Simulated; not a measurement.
# As2CH2, r2SCAN: a self-consistent calculation at fixed positions

Program: an electronic-structure code (development build), plane waves with its own PAW datasets. The cell is a known structure type with other elements put in, at an estimated volume. It was generated, and needn't be a real material.

## Input

Lengths are in Å, energies in eV and positions fractional. Keys for the starting density, mixing and convergence are left out.

```yaml
crystal:
  lattice:
    - [-3.079781, 0.0, 1.998986]
    - [3.079781, 0.0, 1.998986]
    - [0.0, 5.506107, 1.998986]
  atoms:
    - { symbol: As, position: [0.10695, 0.10695, 0.272] }
    - { symbol: As, position: [0.37895, 0.37895, 0.728] }
    - { symbol: C, position: [0.99625, 0.99625, 0.0] }
    - { symbol: H, position: [0.76067, 0.98633, 0.0] }
    - { symbol: H, position: [0.98633, 0.76067, 0.0] }
kpoints:
  mp_grid: { grid: [6, 6, 3], shift: [0.0, 0.0, 0.5] }
magnetization:
  spin_polarized: false
scf:
  occupations: { method: fermi_dirac }
  lower_state_search: "off"
hamiltonian:
  pseudopotentials: { kind: paw }
  xc: r2scan
basis:
  ecutwfc: 500
```

## Result

- Free energy: -10005.2392 eV per cell, -2001.0478 eV per atom (its zero depends on the PAW datasets)
- Energy extrapolated to zero smearing: -10005.2011 eV per cell
- Valence electrons: 36
- k-points at the start of the run: 34
- Spin: not polarised

Electrons near each atom are the smooth valence density's integral over a sphere (radii in Å: As 1.40, C 1.06, H 0.66). The spheres may overlap, only waves up to 11 Å⁻¹ are summed, and the values aren't ionic charges.

| Atom | Electrons |
|---|---|
| As 1 | 14.11 |
| As 2 | 14.11 |
| C 3 | 5.20 |
| H 4 | 1.26 |
| H 5 | 1.26 |

Long-wave Fourier components of the smooth valence density, as its integral over the cell times exp(-iG·r), in electrons:

| h k l | d, Å | Re | Im |
|---|---|---|---|
| 0 0 1 | 5.506 | 1.47 | 0.00 |
| 0 1 0 | 3.208 | 3.95 | -12.8 |
| 0 1 1 | 3.208 | 3.95 | -12.8 |
| 1 0 0 | 3.208 | 3.95 | -12.8 |
| 1 0 1 | 3.208 | 3.95 | -12.8 |
| 1 -1 0 | 3.080 | 23.0 | 0.00 |
| 0 0 2 | 2.753 | -14.7 | 0.00 |
| 0 1 2 | 2.476 | 2.08 | 15.3 |
| 0 1 -1 | 2.476 | 2.08 | 15.3 |
| 1 0 2 | 2.476 | 2.08 | 15.3 |
| 1 0 -1 | 2.476 | 2.08 | 15.3 |
| 1 -1 2 | 2.053 | -12.5 | 0.00 |
| 1 -1 -2 | 2.053 | -12.5 | 0.00 |
| 1 1 1 | 1.999 | -12.7 | -0.24 |

This state isn't known to be the ground state.
